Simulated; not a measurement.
# ClGe, r2SCAN: a self-consistent calculation at fixed positions

Program: an electronic-structure code (development build), plane waves with its own PAW datasets. The system is an isolated atom, molecule or cluster in a periodic box.

## Input

Lengths are in Å, energies in eV and positions fractional. Keys for the starting density, mixing and convergence are left out.

```yaml
crystal:
  lattice:
    - [10.709, 0.0, 0.0]
    - [0.0, 10.709, 0.0]
    - [0.0, 0.0, 10.709]
  atoms:
    - { symbol: Cl, position: [0.5, 0.5, 0.408459443], spin: 0.5 }
    - { symbol: Ge, position: [0.5, 0.5, 0.591540557], spin: 0.5 }
kpoints:
  mp_grid: { grid: [1, 1, 1], shift: [0.0, 0.0, 0.0] }
magnetization:
  spin_polarized: true
scf:
  occupations: { method: fermi_dirac, width: 0.0592 }
hamiltonian:
  pseudopotentials: { kind: paw }
  xc: r2scan
basis:
  ecutwfc: 500
```

## Result

- Free energy: -5385.0380 eV per cell, -2692.5190 eV per atom (its zero depends on the PAW datasets)
- Energy extrapolated to zero smearing: -5385.0351 eV per cell
- Valence electrons: 21
- k-points at the start of the run: 1 (the crystal's symmetry wasn't imposed)
- Spin: collinear
- Total spin moment of the cell: about 1.0 μB

Electrons near each atom are the smooth valence density's integral over a sphere (radii in Å: Cl 1.28, Ge 1.40). The spheres may overlap, only waves up to 11 Å⁻¹ are summed, and the values aren't ionic charges. The spin moments are the program's own, from other spheres that don't overlap.

| Atom | Electrons | Spin moment, μB |
|---|---|---|
| Cl 1 | 6.41 | 0.06 |
| Ge 2 | 12.99 | 0.13 |

Long-wave Fourier components of the smooth valence density, as its integral over the cell times exp(-iG·r), in electrons:

| h k l | d, Å | Re | Im |
|---|---|---|---|
| 0 0 1 | 10.709 | -16.8 | 3.69 |
| 0 1 0 | 10.709 | -20.1 | 0.00 |
| 1 0 0 | 10.709 | -20.1 | 0.00 |
| 0 1 1 | 7.572 | 16.1 | -3.63 |
| 0 1 -1 | 7.572 | 16.1 | 3.63 |
| 1 0 1 | 7.572 | 16.1 | -3.63 |
| 1 0 -1 | 7.572 | 16.1 | 3.63 |
| 1 1 0 | 7.572 | 19.1 | 0.00 |
| 1 -1 0 | 7.572 | 19.4 | 0.00 |
| 1 1 1 | 6.183 | -15.4 | 3.52 |
| 1 1 -1 | 6.183 | -15.4 | -3.52 |
| 1 -1 1 | 6.183 | -15.5 | 3.65 |
| 1 -1 -1 | 6.183 | -15.5 | -3.65 |
| 0 0 2 | 5.354 | 7.14 | -5.88 |

This state isn't known to be the ground state.
